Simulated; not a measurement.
# O6Tl6F2C2, a composed functional: a self-consistent calculation at fixed positions

Program: an electronic-structure code (development build), plane waves with its own PAW datasets. The cell is disordered. It was generated, and needn't be a real material.

## Input

Lengths are in Å, energies in eV and positions fractional. Keys for the starting density, mixing and convergence are left out.

```yaml
crystal:
  lattice:
    - [6.223056, 1.203207, 0.25987]
    - [1.024853, 8.055367, 0.549191]
    - [-0.150946, 0.216305, 6.291151]
  atoms:
    - { symbol: O, position: [0.496269, 0.950392, 0.584739] }
    - { symbol: O, position: [0.999025, 0.907676, 0.203931] }
    - { symbol: O, position: [0.143631, 0.604204, 0.3091] }
    - { symbol: O, position: [0.153051, 0.008873, 0.940027] }
    - { symbol: O, position: [0.316189, 0.218973, 0.563939] }
    - { symbol: O, position: [0.573907, 0.703174, 0.754606] }
    - { symbol: Tl, position: [0.145338, 0.827694, 0.612845] }
    - { symbol: Tl, position: [0.637792, 0.655698, 0.291718] }
    - { symbol: Tl, position: [0.372507, 0.239371, 0.999524] }
    - { symbol: Tl, position: [0.855333, 0.27228, 0.118556] }
    - { symbol: F, position: [0.422033, 0.513996, 0.77271] }
    - { symbol: F, position: [0.842089, 0.928422, 0.914668] }
    - { symbol: C, position: [0.306715, 0.970679, 0.258375] }
    - { symbol: C, position: [0.658592, 0.026259, 0.302078] }
    - { symbol: Tl, position: [0.985275, 0.492108, 0.691114] }
    - { symbol: Tl, position: [0.746529, 0.20249, 0.626798] }
kpoints:
  mp_grid: { grid: [3, 3, 3], shift: [0.0, 0.0, 0.0] }
magnetization:
  spin_polarized: false
scf:
  occupations: { method: cold, width: 0.1688 }
  lower_state_search: "off"
hamiltonian:
  pseudopotentials: { kind: paw }
  xc: { exchange: r2scan, correlation: pbesol }
basis:
  ecutwfc: 500
```

## Result

- Free energy: -74348.3386 eV per cell, -4646.7712 eV per atom (its zero depends on the PAW datasets)
- Energy extrapolated to zero smearing: -74348.3291 eV per cell
- Valence electrons: 136
- k-points at the start of the run: 14
- Spin: not polarised

Electrons near each atom are the smooth valence density's integral over a sphere (radii in Å: O 0.95, Tl 1.40, F 0.96, C 1.06). The spheres may overlap, only waves up to 11 Å⁻¹ are summed, and the values aren't ionic charges.

| Atom | Electrons |
|---|---|
| O 1 | 5.25 |
| O 2 | 5.23 |
| O 3 | 5.29 |
| O 4 | 5.32 |
| O 5 | 5.31 |
| O 6 | 5.27 |
| Tl 7 | 11.03 |
| Tl 8 | 11.08 |
| Tl 9 | 11.12 |
| Tl 10 | 11.16 |
| F 11 | 6.62 |
| F 12 | 6.61 |
| C 13 | 2.95 |
| C 14 | 2.99 |
| Tl 15 | 11.12 |
| Tl 16 | 11.13 |

Long-wave Fourier components of the smooth valence density, as its integral over the cell times exp(-iG·r), in electrons:

| h k l | d, Å | Re | Im |
|---|---|---|---|
| 0 1 0 | 7.692 | 7.37 | -3.07 |
| 0 0 1 | 6.266 | -3.37 | 12.7 |
| 1 0 0 | 6.023 | 3.31 | 2.41 |
| 1 1 0 | 5.684 | 7.20 | -0.42 |
| 0 1 1 | 5.103 | 7.64 | -17.6 |
| 0 1 -1 | 4.645 | 1.59 | -8.90 |
| 1 0 -1 | 4.358 | -2.42 | 3.48 |
| 1 1 1 | 4.351 | -2.80 | 1.69 |
| 1 0 1 | 4.326 | 10.1 | -0.88 |
| 1 -1 0 | 4.152 | -1.65 | -4.30 |
| 1 1 -1 | 4.082 | 8.86 | -0.30 |
| 0 2 0 | 3.846 | -5.01 | -2.46 |
| 1 2 0 | 3.831 | 16.2 | 9.85 |
| 1 -1 -1 | 3.555 | 21.8 | 3.70 |

This state isn't known to be the ground state.
